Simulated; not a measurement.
# La2Ga2O6, r2SCAN: a self-consistent calculation at fixed positions

Program: an electronic-structure code (development build), plane waves with its own PAW datasets. The cell is a known structure type with other elements put in, at an estimated volume. It was generated, and needn't be a real material.

## Input

Lengths are in Å, energies in eV and positions fractional. Keys for the starting density, mixing and convergence are left out.

```yaml
crystal:
  lattice:
    - [0.0, 5.696759, 0.0]
    - [5.696759, 0.0, 0.0]
    - [2.848379, 2.848379, -4.032679]
  atoms:
    - { symbol: La, position: [0.75, 0.25, 0.5] }
    - { symbol: La, position: [0.25, 0.75, 0.5] }
    - { symbol: Ga, position: [0.0, 0.0, 0.0] }
    - { symbol: Ga, position: [0.5, 0.5, 0.0] }
    - { symbol: O, position: [0.735, 0.235, 0.0] }
    - { symbol: O, position: [0.235, 0.265, 0.0] }
    - { symbol: O, position: [0.265, 0.765, 0.0] }
    - { symbol: O, position: [0.765, 0.735, 0.0] }
    - { symbol: O, position: [0.25, 0.25, 0.5] }
    - { symbol: O, position: [0.75, 0.75, 0.5] }
kpoints:
  mp_grid: { grid: [4, 4, 5], shift: [0.5, 0.5, 0.0] }
magnetization:
  spin_polarized: false
scf:
  occupations: { method: fermi_dirac }
  lower_state_search: "off"
hamiltonian:
  pseudopotentials: { kind: paw }
  xc: r2scan
basis:
  ecutwfc: 500
```

## Result

- Free energy: -23534.2424 eV per cell, -2353.4242 eV per atom (its zero depends on the PAW datasets)
- Energy extrapolated to zero smearing: -23534.2424 eV per cell
- Valence electrons: 84
- k-points at the start of the run: 26
- Spin: not polarised

Electrons near each atom are the smooth valence density's integral over a sphere (radii in Å: La 1.40, Ga 1.40, O 0.95). The spheres may overlap, only waves up to 11 Å⁻¹ are summed, and the values aren't ionic charges.

| Atom | Electrons |
|---|---|
| La 1 | 7.91 |
| La 2 | 7.91 |
| Ga 3 | 12.60 |
| Ga 4 | 12.60 |
| O 5 | 5.72 |
| O 6 | 5.72 |
| O 7 | 5.72 |
| O 8 | 5.72 |
| O 9 | 5.72 |
| O 10 | 5.72 |

Long-wave Fourier components of the smooth valence density, as its integral over the cell times exp(-iG·r), in electrons:

| h k l | d, Å | Re | Im |
|---|---|---|---|
| 0 0 1 | 4.033 | 19.2 | 0.00 |
| 1 1 1 | 4.028 | 19.0 | 0.00 |
| 1 -1 0 | 4.028 | 19.0 | 0.00 |
| 1 1 0 | 2.850 | 15.7 | 0.00 |
| 1 -1 1 | 2.850 | 15.7 | 0.00 |
| 1 -1 -1 | 2.850 | 15.7 | 0.00 |
| 1 1 2 | 2.850 | 15.7 | 0.00 |
| 0 2 1 | 2.848 | 16.2 | 0.00 |
| 2 0 1 | 2.848 | 16.2 | 0.00 |
| 1 2 1 | 2.429 | 2.89 | 0.00 |
| 1 2 2 | 2.429 | 2.89 | 0.00 |
| 2 1 1 | 2.429 | -2.89 | 0.00 |
| 2 1 2 | 2.429 | -2.89 | 0.00 |
| 1 -2 0 | 2.429 | -2.89 | 0.00 |

This state isn't known to be the ground state.
